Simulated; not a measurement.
# Se2PrRb, r2SCAN: a self-consistent calculation at fixed positions

Program: an electronic-structure code (development build), plane waves with its own PAW datasets. The cell is strained, with displaced atoms. It was generated, and needn't be a real material.

## Input

Lengths are in Å, energies in eV and positions fractional. Keys for the starting density, mixing and convergence are left out.

```yaml
crystal:
  lattice:
    - [4.111695, 0.005348, -0.031928]
    - [-2.051216, 3.835102, -0.020297]
    - [-2.112146, 1.20073, 7.479273]
  atoms:
    - { symbol: Se, position: [0.226572, 0.745799, 0.703088] }
    - { symbol: Se, position: [0.739078, 0.220495, 0.28675] }
    - { symbol: Pr, position: [0.521674, 0.50192, 0.506446] }
    - { symbol: Rb, position: [0.01133, 0.004218, 0.000588] }
kpoints:
  mp_grid: { grid: [5, 5, 3], shift: [0.5, 0.0, 0.5] }
magnetization:
  spin_polarized: false
scf:
  occupations: { method: fermi_dirac }
  lower_state_search: standard
hamiltonian:
  pseudopotentials: { kind: paw }
  xc: r2scan
basis:
  ecutwfc: 500
```

## Result

- Free energy: -21189.1644 eV per cell, -5297.2911 eV per atom (its zero depends on the PAW datasets)
- Energy extrapolated to zero smearing: -21188.9992 eV per cell
- Valence electrons: 54
- k-points at the start of the run: 38
- Spin: not polarised

Electrons near each atom are the smooth valence density's integral over a sphere (radii in Å: Se 1.40, Pr 1.40, Rb 1.40). The spheres may overlap, only waves up to 11 Å⁻¹ are summed, and the values aren't ionic charges.

| Atom | Electrons |
|---|---|
| Se 1 | 15.23 |
| Se 2 | 15.17 |
| Pr 3 | 10.40 |
| Rb 4 | 7.52 |

Long-wave Fourier components of the smooth valence density, as its integral over the cell times exp(-iG·r), in electrons:

| h k l | d, Å | Re | Im |
|---|---|---|---|
| 0 0 1 | 7.474 | -11.1 | 0.14 |
| 0 1 0 | 3.795 | 0.02 | 0.16 |
| 0 0 2 | 3.737 | -8.97 | -2.01 |
| 0 1 1 | 3.609 | -11.7 | -3.84 |
| 1 -1 -1 | 3.577 | 1.74 | 0.26 |
| 1 0 0 | 3.568 | -0.76 | 0.70 |
| 1 0 -1 | 3.475 | -11.7 | -2.77 |
| 1 -1 0 | 3.441 | -12.2 | -1.09 |
| 0 1 -1 | 3.196 | 32.1 | 1.67 |
| 1 -1 -2 | 3.047 | 30.3 | -1.67 |
| 1 0 1 | 3.014 | 30.5 | 1.65 |
| 0 1 2 | 2.888 | 7.79 | 1.94 |
| 1 0 -2 | 2.852 | 8.57 | 0.50 |
| 1 -1 1 | 2.811 | 6.59 | 0.93 |

This state isn't known to be the ground state.
